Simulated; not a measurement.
# Ru2Si2Gd2, PBE: a self-consistent calculation at fixed positions

Program: an electronic-structure code (development build), plane waves with its own PAW datasets. The cell is strained, with displaced atoms. It was generated, and needn't be a real material.

## Input

Lengths are in Å, energies in eV and positions fractional. Keys for the starting density, mixing and convergence are left out.

```yaml
crystal:
  lattice:
    - [4.181334, -0.030304, 0.122435]
    - [-0.030304, 4.009816, -0.032012]
    - [0.193232, -0.050522, 6.727228]
  atoms:
    - { symbol: Ru, position: [0.752949, 0.286412, 0.96601] }
    - { symbol: Ru, position: [0.260487, 0.764043, 0.986025] }
    - { symbol: Si, position: [0.270477, 0.269611, 0.178773] }
    - { symbol: Si, position: [0.770071, 0.719854, 0.802069] }
    - { symbol: Gd, position: [0.267523, 0.24155, 0.696401] }
    - { symbol: Gd, position: [0.756296, 0.752666, 0.307242] }
kpoints:
  mp_grid: { grid: [4, 5, 3], shift: [0.5, 0.5, 0.5] }
magnetization:
  spin_polarized: false
scf:
  occupations: { method: fermi_dirac }
  lower_state_search: "off"
hamiltonian:
  pseudopotentials: { kind: paw }
  xc: pbe
basis:
  ecutwfc: 420
```

## Result

- Free energy: -31682.7645 eV per cell, -5280.4607 eV per atom (its zero depends on the PAW datasets)
- Energy extrapolated to zero smearing: -31681.9504 eV per cell
- Valence electrons: 76
- k-points at the start of the run: 30
- Spin: not polarised

Electrons near each atom are the smooth valence density's integral over a sphere (radii in Å: Ru 1.40, Si 1.40, Gd 1.40). The spheres may overlap, only waves up to 11 Å⁻¹ are summed, and the values aren't ionic charges.

| Atom | Electrons |
|---|---|
| Ru 1 | 15.73 |
| Ru 2 | 15.61 |
| Si 3 | 3.78 |
| Si 4 | 4.30 |
| Gd 5 | 16.09 |
| Gd 6 | 15.92 |

Long-wave Fourier components of the smooth valence density, as its integral over the cell times exp(-iG·r), in electrons:

| h k l | d, Å | Re | Im |
|---|---|---|---|
| 0 0 1 | 6.718 | 20.0 | 4.60 |
| 1 0 0 | 4.176 | -1.50 | 0.08 |
| 0 1 0 | 4.009 | -1.46 | 0.23 |
| 1 0 1 | 3.642 | 17.9 | -1.98 |
| 0 1 -1 | 3.466 | -22.6 | 0.17 |
| 1 0 -1 | 3.458 | -18.1 | 0.69 |
| 0 1 1 | 3.420 | 18.6 | -0.14 |
| 0 0 2 | 3.359 | 0.20 | 6.44 |
| 1 -1 0 | 2.913 | 3.71 | -4.47 |
| 1 1 0 | 2.872 | -3.93 | -2.42 |
| 1 -1 1 | 2.724 | -21.2 | -4.20 |
| 1 0 2 | 2.695 | -15.2 | 0.47 |
| 1 1 1 | 2.669 | 23.3 | -1.33 |
| 1 -1 -1 | 2.624 | -24.1 | 1.07 |

This state isn't known to be the ground state.
